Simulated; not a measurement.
# N2H8F2, PBE: a self-consistent calculation at fixed positions

Program: an electronic-structure code (development build), plane waves with its own PAW datasets. The cell is strained, with displaced atoms. It was generated, and needn't be a real material.

## Input

Lengths are in Å, energies in eV and positions fractional. Keys for the starting density, mixing and convergence are left out.

```yaml
crystal:
  lattice:
    - [4.583707, 0.003536, -0.012395]
    - [-2.288791, 3.998645, 0.005006]
    - [-0.020001, -0.00222, 7.315995]
  atoms:
    - { symbol: "N", position: [0.335526, 0.662354, 0.370142] }
    - { symbol: "N", position: [0.659695, 0.320064, 0.875827] }
    - { symbol: H, position: [0.319289, 0.650669, 0.237456] }
    - { symbol: H, position: [0.663647, 0.335362, 0.730683] }
    - { symbol: H, position: [0.445473, 0.54972, 0.418512] }
    - { symbol: H, position: [0.904665, 0.461601, 0.917102] }
    - { symbol: H, position: [0.455036, 0.922502, 0.421083] }
    - { symbol: H, position: [0.543631, 0.454412, 0.928271] }
    - { symbol: H, position: [0.073741, 0.541282, 0.411142] }
    - { symbol: H, position: [0.539201, 0.076612, 0.917461] }
    - { symbol: F, position: [0.336481, 0.670974, 0.003888] }
    - { symbol: F, position: [0.666995, 0.322627, 0.499698] }
kpoints:
  mp_grid: { grid: [5, 5, 3], shift: [0.0, 0.0, 0.5] }
magnetization:
  spin_polarized: false
scf:
  occupations: { method: fermi_dirac }
  lower_state_search: "off"
hamiltonian:
  pseudopotentials: { kind: paw }
  xc: pbe
basis:
  ecutwfc: 420
```

## Result

- Free energy: -2516.6803 eV per cell, -209.7234 eV per atom (its zero depends on the PAW datasets)
- Energy extrapolated to zero smearing: -2516.6803 eV per cell
- Valence electrons: 32
- k-points at the start of the run: 38
- Spin: not polarised

Electrons near each atom are the smooth valence density's integral over a sphere (radii in Å: N 1.02, H 0.66, F 0.96). The spheres may overlap, only waves up to 11 Å⁻¹ are summed, and the values aren't ionic charges.

| Atom | Electrons |
|---|---|
| N 1 | 5.70 |
| N 2 | 5.63 |
| H 3 | 1.04 |
| H 4 | 0.87 |
| H 5 | 1.08 |
| H 6 | 0.93 |
| H 7 | 0.79 |
| H 8 | 0.85 |
| H 9 | 0.83 |
| H 10 | 0.94 |
| F 11 | 6.68 |
| F 12 | 6.68 |

Long-wave Fourier components of the smooth valence density, as its integral over the cell times exp(-iG·r), in electrons:

| h k l | d, Å | Re | Im |
|---|---|---|---|
| 0 0 1 | 7.316 | 0.13 | -0.36 |
| 0 1 0 | 4.000 | -11.8 | -0.34 |
| 1 0 0 | 3.980 | -12.7 | -0.04 |
| 1 -1 0 | 3.975 | -12.8 | 0.35 |
| 0 0 2 | 3.658 | 12.7 | 10.5 |
| 0 1 -1 | 3.511 | -6.62 | 4.43 |
| 0 1 1 | 3.509 | 6.58 | 5.40 |
| 1 0 -1 | 3.503 | 6.26 | -4.67 |
| 1 -1 -1 | 3.499 | -6.45 | 4.45 |
| 1 0 1 | 3.489 | -6.79 | -4.68 |
| 1 -1 1 | 3.486 | 6.72 | 4.37 |
| 0 1 -2 | 2.700 | -5.01 | 3.46 |
| 1 0 -2 | 2.700 | -5.19 | 4.32 |
| 0 1 2 | 2.699 | -4.31 | -4.04 |

This state isn't known to be the ground state.
